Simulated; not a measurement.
# SrN2C, PBE: a self-consistent calculation at fixed positions

Program: an electronic-structure code (development build), plane waves with its own PAW datasets. The cell is strained, with displaced atoms. It was generated, and needn't be a real material.

## Input

Lengths are in Å, energies in eV and positions fractional. Keys for the starting density, mixing and convergence are left out.

```yaml
crystal:
  lattice:
    - [2.012595, 3.52539, -0.004589]
    - [-2.002096, 3.519328, -0.010146]
    - [-1.998589, 1.16036, 5.029085]
  atoms:
    - { symbol: Sr, position: [0.488886, 0.014379, 0.479145] }
    - { symbol: "N", position: [0.071212, 0.840546, 0.245906] }
    - { symbol: "N", position: [0.90754, 0.169427, 0.750273] }
    - { symbol: C, position: [0.988449, 0.999705, 0.996345] }
kpoints:
  mp_grid: { grid: [5, 6, 4], shift: [0.0, 0.0, 0.5] }
magnetization:
  spin_polarized: false
scf:
  occupations: { method: fermi_dirac }
  lower_state_search: "off"
hamiltonian:
  pseudopotentials: { kind: paw }
  xc: pbe
basis:
  ecutwfc: 420
```

## Result

- Free energy: -4566.5305 eV per cell, -1141.6326 eV per atom (its zero depends on the PAW datasets)
- Energy extrapolated to zero smearing: -4566.5305 eV per cell
- Valence electrons: 24
- k-points at the start of the run: 60
- Spin: not polarised

Electrons near each atom are the smooth valence density's integral over a sphere (radii in Å: Sr 1.40, N 1.02, C 1.06). The spheres may overlap, only waves up to 11 Å⁻¹ are summed, and the values aren't ionic charges.

| Atom | Electrons |
|---|---|
| Sr 1 | 8.04 |
| N 2 | 5.29 |
| N 3 | 5.29 |
| C 4 | 5.13 |

Long-wave Fourier components of the smooth valence density, as the integral over the cell of the density times exp(-iG·r), in electrons:

| h k l | d, Å | Re | Im |
|---|---|---|---|
| 0 0 1 | 5.034 | -3.95 | -0.86 |
| 1 1 0 | 3.433 | 3.78 | 0.54 |
| 1 0 0 | 3.403 | 3.79 | 0.24 |
| 0 1 1 | 3.391 | 3.75 | -0.29 |
| 1 1 1 | 3.187 | 10.9 | 0.94 |
| 1 0 -1 | 3.170 | 10.9 | 0.02 |
| 0 1 0 | 3.169 | 10.9 | -0.55 |
| 1 1 -1 | 2.581 | 2.60 | -0.56 |
| 1 0 1 | 2.564 | 2.57 | 0.69 |
| 0 1 2 | 2.555 | 2.52 | 0.74 |
| 0 0 2 | 2.517 | -0.67 | 0.92 |
| 1 1 2 | 2.288 | -6.08 | -0.86 |
| 0 1 -1 | 2.287 | -6.07 | 0.86 |
| 1 0 -2 | 2.284 | -6.10 | 0.45 |

This state isn't known to be the ground state.
